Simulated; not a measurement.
# Pr3InO, PBE: a self-consistent calculation at fixed positions

Program: an electronic-structure code (development build), plane waves with its own PAW datasets. The cell matches entry 2215687 of the Crystallography Open Database, at 0.978 times its volume per atom.

## Input

Lengths are in Å, energies in eV and positions fractional. Keys for the starting density, mixing and convergence are left out.

```yaml
crystal:
  lattice:
    - [4.946104, 0.0, 0.0]
    - [0.0, 4.946104, 0.0]
    - [0.0, 0.0, 4.946104]
  atoms:
    - { symbol: Pr, position: [0.0, 0.5, 0.5] }
    - { symbol: Pr, position: [0.5, 0.0, 0.5] }
    - { symbol: Pr, position: [0.5, 0.5, 0.0] }
    - { symbol: In, position: [0.0, 0.0, 0.0] }
    - { symbol: O, position: [0.5, 0.5, 0.5] }
kpoints:
  mp_grid: { grid: [4, 4, 4], shift: [0.0, 0.0, 0.0] }
magnetization:
  spin_polarized: false
scf:
  occupations: { method: fermi_dirac }
  lower_state_search: "off"
hamiltonian:
  pseudopotentials: { kind: paw }
  xc: pbe
basis:
  ecutwfc: 420
```

## Result

- Free energy: -26972.0291 eV per cell, -5394.4058 eV per atom (its zero depends on the PAW datasets)
- Energy extrapolated to zero smearing: -26971.4727 eV per cell
- Valence electrons: 58
- k-points at the start of the run: 10
- Spin: not polarised

Electrons near each atom are the smooth valence density's integral over a sphere (radii in Å: Pr 1.40, In 1.40, O 0.95). The spheres may overlap, only waves up to 11 Å⁻¹ are summed, and the values aren't ionic charges.

| Atom | Electrons |
|---|---|
| Pr 1 | 10.51 |
| Pr 2 | 10.51 |
| Pr 3 | 10.51 |
| In 4 | 11.50 |
| O 5 | 5.67 |

Long-wave Fourier components of the smooth valence density, as its integral over the cell times exp(-iG·r), in electrons:

| h k l | d, Å | Re | Im |
|---|---|---|---|
| 0 0 1 | 4.946 | -4.08 | 0.00 |
| 0 1 0 | 4.946 | -4.08 | 0.00 |
| 1 0 0 | 4.946 | -4.08 | 0.00 |
| 0 1 1 | 3.497 | 6.61 | 0.00 |
| 0 1 -1 | 3.497 | 6.61 | 0.00 |
| 1 0 1 | 3.497 | 6.61 | 0.00 |
| 1 0 -1 | 3.497 | 6.61 | 0.00 |
| 1 1 0 | 3.497 | 6.61 | 0.00 |
| 1 -1 0 | 3.497 | 6.61 | 0.00 |
| 1 1 1 | 2.856 | 18.4 | 0.00 |
| 1 1 -1 | 2.856 | 18.4 | 0.00 |
| 1 -1 1 | 2.856 | 18.4 | 0.00 |
| 1 -1 -1 | 2.856 | 18.4 | 0.00 |
| 0 0 2 | 2.473 | 22.2 | 0.00 |

This state isn't known to be the ground state.
